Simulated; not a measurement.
# P8Cd4, PBE: a self-consistent calculation at fixed positions

Program: an electronic-structure code (development build), plane waves with its own PAW datasets. The cell is a slab in vacuum. It was generated, and needn't be a real material.

## Input

Lengths are in Å, energies in eV and positions fractional. Keys for the starting density, mixing and convergence are left out.

```yaml
crystal:
  lattice:
    - [5.525962, 0.0, 0.0]
    - [0.001226, 5.284363, 0.0]
    - [0.0, 0.0, 21.586426]
  atoms:
    - { symbol: P, position: [0.266351, 0.9318, 0.259701] }
    - { symbol: P, position: [0.723006, 0.424969, 0.270489] }
    - { symbol: P, position: [0.772432, 0.428023, 0.033297] }
    - { symbol: P, position: [0.219821, 0.925023, 0.025627] }
    - { symbol: P, position: [0.433048, 0.579827, 0.320473] }
    - { symbol: P, position: [0.568478, 0.077441, 0.207987] }
    - { symbol: P, position: [0.92183, 0.072708, 0.439954] }
    - { symbol: P, position: [0.066517, 0.576212, 0.083106] }
    - { symbol: Cd, position: [0.113294, 0.266134, 0.335641] }
    - { symbol: Cd, position: [0.886702, 0.76411, 0.189729] }
    - { symbol: Cd, position: [0.604023, 0.757265, 0.426413] }
    - { symbol: Cd, position: [0.402266, 0.266025, 0.100392] }
kpoints:
  mp_grid: { grid: [3, 4, 1], shift: [0.0, 0.5, 0.0] }
magnetization:
  spin_polarized: false
scf:
  occupations: { method: fermi_dirac }
  lower_state_search: "off"
hamiltonian:
  pseudopotentials: { kind: paw }
  xc: pbe
basis:
  ecutwfc: 420
```

## Result

- Free energy: -39058.5030 eV per cell, -3254.8752 eV per atom (its zero depends on the PAW datasets)
- Energy extrapolated to zero smearing: -39058.3688 eV per cell
- Valence electrons: 120
- k-points at the start of the run: 6
- Spin: not polarised

Electrons near each atom are the smooth valence density's integral over a sphere (radii in Å: P 1.39, Cd 1.40). The spheres may overlap, only waves up to 11 Å⁻¹ are summed, and the values aren't ionic charges.

| Atom | Electrons |
|---|---|
| P 1 | 4.57 |
| P 2 | 4.61 |
| P 3 | 4.33 |
| P 4 | 4.07 |
| P 5 | 4.69 |
| P 6 | 4.64 |
| P 7 | 4.12 |
| P 8 | 4.65 |
| Cd 9 | 18.82 |
| Cd 10 | 18.76 |
| Cd 11 | 18.65 |
| Cd 12 | 18.78 |

Long-wave Fourier components of the smooth valence density, as its integral over the cell times exp(-iG·r), in electrons:

| h k l | d, Å | Re | Im |
|---|---|---|---|
| 0 0 1 | 21.586 | 3.02 | -80.8 |
| 0 0 2 | 10.793 | -7.33 | -0.35 |
| 0 0 3 | 7.196 | 1.27 | -29.0 |
| 1 0 0 | 5.526 | -1.36 | 0.94 |
| 0 0 4 | 5.397 | -16.1 | 2.01 |
| 1 0 1 | 5.353 | 0.28 | -14.5 |
| 1 0 -1 | 5.353 | 0.76 | -4.68 |
| 0 1 0 | 5.284 | -0.88 | -0.01 |
| 0 1 1 | 5.133 | -5.28 | -11.0 |
| 0 1 -1 | 5.133 | -2.77 | -12.9 |
| 1 0 2 | 4.919 | -18.0 | 3.68 |
| 1 0 -2 | 4.919 | -16.3 | -2.28 |
| 0 1 2 | 4.746 | -2.92 | 1.39 |
| 0 1 -2 | 4.746 | 2.41 | 0.44 |

This state isn't known to be the ground state.
